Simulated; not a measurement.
# NdMg, a composed functional: a self-consistent calculation at fixed positions

Program: an electronic-structure code (development build), plane waves with its own PAW datasets. The cell matches entry 1537774 of the Crystallography Open Database, at 0.968 times its volume per atom.

## Input

Lengths are in Å, energies in eV and positions fractional. Keys for the starting density, mixing and convergence are left out.

```yaml
crystal:
  lattice:
    - [3.82673601, 0.0, 0.0]
    - [0.0, 3.82673601, 0.0]
    - [0.0, 0.0, 3.82673601]
  atoms:
    - { symbol: Nd, position: [0.5, 0.5, 0.5], spin: 3.0 }
    - { symbol: Mg, position: [0.0, 0.0, 0.0] }
kpoints:
  mp_grid: { grid: [3, 3, 3], shift: [0, 0, 0] }
magnetization:
  spin_polarized: true
scf:
  occupations: { method: fermi_dirac }
hamiltonian:
  pseudopotentials: { kind: paw }
  xc:
    exchange: pbe
    correlation: pbe
    exx: { coeff: 0.367, omega: 0.134 }
basis:
  ecutwfc: 420
```

## Result

The hybrid ran on the mesh above. Its free energy and density were then corrected to a 5×5×5 mesh, by adding the change that a PBE run showed between the two meshes.

- Free energy: -9260.0012 eV per cell, -4630.0006 eV per atom (its zero depends on the PAW datasets)
- Valence electrons: 24
- Spin: collinear
- Total spin moment of the cell: about 3.9 μB

Electrons near each atom are the smooth valence density's integral over a sphere (radii in Å: Nd 1.40, Mg 1.40). The spheres may overlap, only waves up to 11 Å⁻¹ are summed, and the values aren't ionic charges. The spin moments are the program's own, from other spheres that don't overlap.

| Atom | Electrons | Spin moment, μB |
|---|---|---|
| Nd 1 | 11.44 | 3.21 |
| Mg 2 | 8.97 | 0.01 |

Long-wave Fourier components of the smooth valence density, as its integral over the cell times exp(-iG·r), in electrons:

| h k l | d, Å | Re | Im |
|---|---|---|---|
| 0 0 1 | 3.827 | -0.48 | 0.00 |
| 0 1 0 | 3.827 | -0.48 | 0.00 |
| 1 0 0 | 3.827 | -0.48 | 0.00 |
| 0 1 1 | 2.706 | 12.3 | 0.00 |
| 0 1 -1 | 2.706 | 12.3 | 0.00 |
| 1 0 1 | 2.706 | 12.3 | 0.00 |
| 1 0 -1 | 2.706 | 12.3 | 0.00 |
| 1 1 0 | 2.706 | 12.3 | 0.00 |
| 1 -1 0 | 2.706 | 12.3 | 0.00 |
| 1 1 1 | 2.209 | 2.03 | 0.00 |
| 1 1 -1 | 2.209 | 2.04 | 0.00 |
| 1 -1 1 | 2.209 | 2.03 | 0.00 |
| 1 -1 -1 | 2.209 | 2.03 | 0.00 |
| 0 0 2 | 1.913 | 8.47 | 0.00 |

This state isn't known to be the ground state. An open f shell has many self-consistent states, and a run often ends in a higher one.
